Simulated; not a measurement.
# Ta4O10, a composed functional: a self-consistent calculation at fixed positions

Program: an electronic-structure code (development build), plane waves with its own PAW datasets. The cell matches entry 2102123 of the Crystallography Open Database, at 1.000 times its volume per atom.

## Input

Lengths are in Å, energies in eV and positions fractional. Keys for the starting density, mixing and convergence are left out.

```yaml
crystal:
  lattice:
    - [6.39265, 2.42685, 0.0]
    - [6.39265, -2.42685, 0.0]
    - [1.36195, 0.0, -5.35719]
  atoms:
    - { symbol: Ta, position: [0.3865, 0.8925, 0.7377] }
    - { symbol: Ta, position: [0.1075, 0.6135, 0.7623] }
    - { symbol: Ta, position: [0.6135, 0.1075, 0.2623] }
    - { symbol: Ta, position: [0.8925, 0.3865, 0.2377] }
    - { symbol: O, position: [0.102, 0.898, 0.75] }
    - { symbol: O, position: [0.898, 0.102, 0.25] }
    - { symbol: O, position: [0.44, 0.338, 0.01] }
    - { symbol: O, position: [0.662, 0.56, 0.49] }
    - { symbol: O, position: [0.56, 0.662, 0.99] }
    - { symbol: O, position: [0.338, 0.44, 0.51] }
    - { symbol: O, position: [0.73, 0.868, 0.645] }
    - { symbol: O, position: [0.132, 0.27, 0.855] }
    - { symbol: O, position: [0.27, 0.132, 0.355] }
    - { symbol: O, position: [0.868, 0.73, 0.145] }
kpoints:
  mp_grid: { grid: [4, 4, 4], shift: [0.0, 0.0, 0.5] }
magnetization:
  spin_polarized: false
scf:
  occupations: { method: fermi_dirac }
  lower_state_search: "off"
hamiltonian:
  pseudopotentials: { kind: paw }
  xc: { exchange: b88, correlation: pbe }
basis:
  ecutwfc: 420
```

## Result

- Free energy: -45572.5608 eV per cell, -3255.1829 eV per atom (its zero depends on the PAW datasets)
- Energy extrapolated to zero smearing: -45572.5608 eV per cell
- Valence electrons: 112
- k-points at the start of the run: 20
- Spin: not polarised

Electrons near each atom are the smooth valence density's integral over a sphere (radii in Å: Ta 1.40, O 0.95). The spheres may overlap, only waves up to 11 Å⁻¹ are summed, and the values aren't ionic charges.

| Atom | Electrons |
|---|---|
| Ta 1 | 12.48 |
| Ta 2 | 12.48 |
| Ta 3 | 12.48 |
| Ta 4 | 12.48 |
| O 5 | 5.83 |
| O 6 | 5.83 |
| O 7 | 5.97 |
| O 8 | 5.97 |
| O 9 | 5.97 |
| O 10 | 5.97 |
| O 11 | 5.82 |
| O 12 | 5.82 |
| O 13 | 5.82 |
| O 14 | 5.82 |

Long-wave Fourier components of the smooth valence density, as its integral over the cell times exp(-iG·r), in electrons:

| h k l | d, Å | Re | Im |
|---|---|---|---|
| 1 1 0 | 6.196 | -10.8 | 0.00 |
| 0 1 0 | 4.519 | -0.62 | 0.00 |
| 1 0 0 | 4.519 | -0.62 | 0.00 |
| 0 1 1 | 3.618 | -26.4 | 0.00 |
| 1 0 1 | 3.618 | 26.4 | 0.00 |
| 0 1 -1 | 3.311 | 19.8 | 0.00 |
| 1 0 -1 | 3.311 | -19.8 | 0.00 |
| 1 2 0 | 3.146 | 2.29 | 0.00 |
| 2 1 0 | 3.146 | 2.29 | 0.00 |
| 2 2 0 | 3.098 | -26.8 | 0.00 |
| 1 2 1 | 2.966 | 18.8 | 0.00 |
| 2 1 1 | 2.966 | -18.8 | 0.00 |
| 1 1 2 | 2.714 | 10.3 | 0.00 |
| 0 0 2 | 2.679 | -18.3 | 0.00 |

This state isn't known to be the ground state.
